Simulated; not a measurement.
# Cu4Si2O8, r2SCAN: a self-consistent calculation at fixed positions

Program: an electronic-structure code (development build), plane waves with its own PAW datasets. The cell is a known structure type with other elements put in, at an estimated volume. It was generated, and needn't be a real material.

## Input

Lengths are in Å, energies in eV and positions fractional. Keys for the starting density, mixing and convergence are left out.

```yaml
crystal:
  lattice:
    - [0.0, 4.17513702, 4.17513702]
    - [4.17513702, 0.0, 4.17513702]
    - [4.17513702, 4.17513702, 0.0]
  atoms:
    - { symbol: Cu, position: [0.625, 0.625, 0.625] }
    - { symbol: Cu, position: [0.125, 0.625, 0.625] }
    - { symbol: Cu, position: [0.625, 0.625, 0.125] }
    - { symbol: Cu, position: [0.625, 0.125, 0.625] }
    - { symbol: Si, position: [0.0, 0.0, 0.0] }
    - { symbol: Si, position: [0.25, 0.25, 0.25] }
    - { symbol: O, position: [0.3678, 0.3678, 0.3678] }
    - { symbol: O, position: [0.3534, 0.8822, 0.8822] }
    - { symbol: O, position: [0.3678, 0.3678, 0.8966] }
    - { symbol: O, position: [0.8822, 0.3534, 0.8822] }
    - { symbol: O, position: [0.8966, 0.3678, 0.3678] }
    - { symbol: O, position: [0.8822, 0.8822, 0.8822] }
    - { symbol: O, position: [0.3678, 0.8966, 0.3678] }
    - { symbol: O, position: [0.8822, 0.8822, 0.3534] }
kpoints:
  mp_grid: { grid: [4, 4, 4], shift: [0.0, 0.0, 0.0] }
magnetization:
  spin_polarized: false
scf:
  occupations: { method: fermi_dirac }
  lower_state_search: "off"
hamiltonian:
  pseudopotentials: { kind: paw }
  xc: r2scan
basis:
  ecutwfc: 500
```

## Result

- Free energy: -32351.1126 eV per cell, -2310.7938 eV per atom (its zero depends on the PAW datasets)
- Energy extrapolated to zero smearing: -32350.8360 eV per cell
- Valence electrons: 132
- k-points at the start of the run: 8
- Spin: not polarised

Electrons near each atom are the smooth valence density's integral over a sphere (radii in Å: Cu 1.40, Si 1.40, O 0.95). The spheres may overlap, only waves up to 11 Å⁻¹ are summed, and the values aren't ionic charges.

| Atom | Electrons |
|---|---|
| Cu 1 | 18.45 |
| Cu 2 | 18.45 |
| Cu 3 | 18.45 |
| Cu 4 | 18.45 |
| Si 5 | 5.87 |
| Si 6 | 5.87 |
| O 7 | 5.76 |
| O 8 | 5.76 |
| O 9 | 5.76 |
| O 10 | 5.76 |
| O 11 | 5.76 |
| O 12 | 5.76 |
| O 13 | 5.76 |
| O 14 | 5.76 |

Long-wave Fourier components of the smooth valence density, as its integral over the cell times exp(-iG·r), in electrons:

| h k l | d, Å | Re | Im |
|---|---|---|---|
| 0 0 1 | 4.821 | -19.5 | 19.5 |
| 0 1 0 | 4.821 | -19.5 | 19.5 |
| 1 0 0 | 4.821 | -19.5 | 19.5 |
| 1 1 1 | 4.821 | -19.5 | -19.5 |
| 0 1 -1 | 2.952 | 1.85 | 0.00 |
| 1 0 -1 | 2.952 | 1.85 | 0.00 |
| 1 1 2 | 2.952 | 1.85 | 0.00 |
| 1 -1 0 | 2.952 | 1.85 | 0.00 |
| 1 2 1 | 2.952 | 1.85 | 0.00 |
| 2 1 1 | 2.952 | 1.85 | 0.00 |
| 0 1 2 | 2.518 | 19.8 | 19.8 |
| 0 2 1 | 2.518 | 19.8 | 19.8 |
| 1 0 2 | 2.518 | 19.8 | 19.8 |
| 1 1 -1 | 2.518 | 19.8 | -19.8 |

This state isn't known to be the ground state.
